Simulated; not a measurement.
# N4Al8C3, r2SCAN: a self-consistent calculation at fixed positions

Program: an electronic-structure code (development build), plane waves with its own PAW datasets. The cell matches entry 1536212 of the Crystallography Open Database, at 1.012 times its volume per atom.

## Input

Lengths are in Å, energies in eV and positions fractional. Keys for the starting density, mixing and convergence are left out.

```yaml
crystal:
  lattice:
    - [1.61217147, 0.93079179, 18.43293895]
    - [-1.61217147, 0.93079179, 18.43293895]
    - [0.0, -1.86157354, 18.43293895]
  atoms:
    - { symbol: "N", position: [0.0992, 0.0992, 0.0992] }
    - { symbol: "N", position: [0.9008, 0.9008, 0.9008] }
    - { symbol: Al, position: [0.1502, 0.1502, 0.1502] }
    - { symbol: Al, position: [0.8498, 0.8498, 0.8498] }
    - { symbol: "N", position: [0.7212, 0.7212, 0.7212] }
    - { symbol: "N", position: [0.2788, 0.2788, 0.2788] }
    - { symbol: Al, position: [0.776, 0.776, 0.776] }
    - { symbol: Al, position: [0.224, 0.224, 0.224] }
    - { symbol: C, position: [0.8117, 0.8117, 0.8117] }
    - { symbol: C, position: [0.1883, 0.1883, 0.1883] }
    - { symbol: Al, position: [0.6851, 0.6851, 0.6851] }
    - { symbol: Al, position: [0.3149, 0.3149, 0.3149] }
    - { symbol: Al, position: [0.0634, 0.0634, 0.0634] }
    - { symbol: Al, position: [0.9366, 0.9366, 0.9366] }
    - { symbol: C, position: [0.0, 0.0, 0.0] }
kpoints:
  mp_grid: { grid: [6, 6, 6], shift: [0.0, 0.0, 0.0] }
magnetization:
  spin_polarized: false
scf:
  occupations: { method: fermi_dirac }
  lower_state_search: "off"
hamiltonian:
  pseudopotentials: { kind: paw }
  xc: r2scan
basis:
  ecutwfc: 500
```

## Result

- Free energy: -6629.4206 eV per cell, -441.9614 eV per atom (its zero depends on the PAW datasets)
- Energy extrapolated to zero smearing: -6629.3790 eV per cell
- Valence electrons: 56
- k-points at the start of the run: 32
- Spin: not polarised

Electrons near each atom are the smooth valence density's integral over a sphere (radii in Å: N 1.02, Al 1.40, C 1.06). The spheres may overlap, only waves up to 11 Å⁻¹ are summed, and the values aren't ionic charges.

| Atom | Electrons |
|---|---|
| N 1 | 5.10 |
| N 2 | 5.10 |
| Al 3 | 3.48 |
| Al 4 | 3.48 |
| N 5 | 5.09 |
| N 6 | 5.09 |
| Al 7 | 3.07 |
| Al 8 | 3.07 |
| C 9 | 4.29 |
| C 10 | 4.29 |
| Al 11 | 2.63 |
| Al 12 | 2.63 |
| Al 13 | 3.08 |
| Al 14 | 3.08 |
| C 15 | 3.98 |

Long-wave Fourier components of the smooth valence density, as its integral over the cell times exp(-iG·r), in electrons:

| h k l | d, Å | Re | Im |
|---|---|---|---|
| 1 1 1 | 18.433 | -1.89 | 0.00 |
| 2 2 2 | 9.216 | -1.88 | 0.00 |
| 3 3 3 | 6.144 | -0.84 | 0.00 |
| 4 4 4 | 4.608 | 1.85 | 0.00 |
| 5 5 5 | 3.687 | 1.36 | 0.00 |
| 6 6 6 | 3.072 | 8.02 | 0.00 |
| 0 0 1 | 2.789 | 9.32 | 0.00 |
| 0 1 0 | 2.789 | 9.32 | 0.00 |
| 1 0 0 | 2.789 | 9.32 | 0.00 |
| 1 1 0 | 2.778 | -6.12 | 0.00 |
| 0 1 1 | 2.778 | -6.12 | 0.00 |
| 1 0 1 | 2.778 | -6.12 | 0.00 |
| 1 1 2 | 2.737 | 1.92 | 0.00 |
| 1 2 1 | 2.737 | 1.92 | 0.00 |

This state isn't known to be the ground state.
